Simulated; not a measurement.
# Rb2, a composed functional: a self-consistent calculation at fixed positions

Program: an electronic-structure code (development build), plane waves with its own PAW datasets. The cell is a known structure type with other elements put in, then strained and with its atoms displaced. It was generated, and needn't be a real material.

## Input

Lengths are in Å, energies in eV and positions fractional. Keys for the starting density, mixing and convergence are left out.

```yaml
crystal:
  lattice:
    - [-0.041999, 3.704904, 3.661705]
    - [3.613762, 0.024699, 3.595007]
    - [3.721211, 3.745654, -0.08275]
  atoms:
    - { symbol: Rb, position: [0.964037, 0.046989, 0.983168] }
    - { symbol: Rb, position: [0.537514, 0.552698, 0.502547] }
kpoints:
  mp_grid: { grid: [3, 3, 3], shift: [0, 0, 0] }
magnetization:
  spin_polarized: false
scf:
  occupations: { method: gaussian, width: 0.0252 }
hamiltonian:
  pseudopotentials: { kind: paw }
  xc:
    exchange: pbe
    correlation: pbe
    exx: { coeff: 0.376, omega: 0.329 }
basis:
  ecutwfc: 420
```

## Result

The hybrid ran on the mesh above. Its free energy and density were then corrected to a 4×4×4 mesh, by adding the change that a PBE run showed between the two meshes.

- Free energy: -6540.7378 eV per cell, -3270.3689 eV per atom (its zero depends on the PAW datasets)
- Valence electrons: 18
- k-points at the start of the run: 14
- Spin: not polarised

Electrons near each atom are the smooth valence density's integral over a sphere (radii in Å: Rb 1.40). The spheres may overlap, only waves up to 11 Å⁻¹ are summed, and the values aren't ionic charges.

| Atom | Electrons |
|---|---|
| Rb 1 | 7.48 |
| Rb 2 | 7.48 |

Long-wave Fourier components of the smooth valence density, as its integral over the cell times exp(-iG·r), in electrons:

| h k l | d, Å | Re | Im |
|---|---|---|---|
| 0 0 1 | 4.350 | -0.03 | 0.70 |
| 1 0 0 | 4.287 | 0.01 | 2.63 |
| 1 1 1 | 4.221 | 0.94 | 3.34 |
| 0 1 0 | 4.184 | 0.06 | 0.20 |
| 1 0 1 | 3.712 | 9.78 | 0.39 |
| 0 1 1 | 3.686 | 9.80 | -2.69 |
| 1 1 0 | 3.667 | 9.33 | -3.07 |
| 1 0 -1 | 2.654 | 6.91 | -0.34 |
| 1 1 2 | 2.639 | 6.30 | -1.46 |
| 0 1 -1 | 2.614 | 6.40 | -2.39 |
| 2 1 1 | 2.604 | 5.59 | -1.60 |
| 1 -1 0 | 2.593 | 6.29 | 2.00 |
| 1 2 1 | 2.549 | 5.16 | -3.42 |
| 0 1 2 | 2.260 | 0.16 | 0.70 |

This state isn't known to be the ground state.
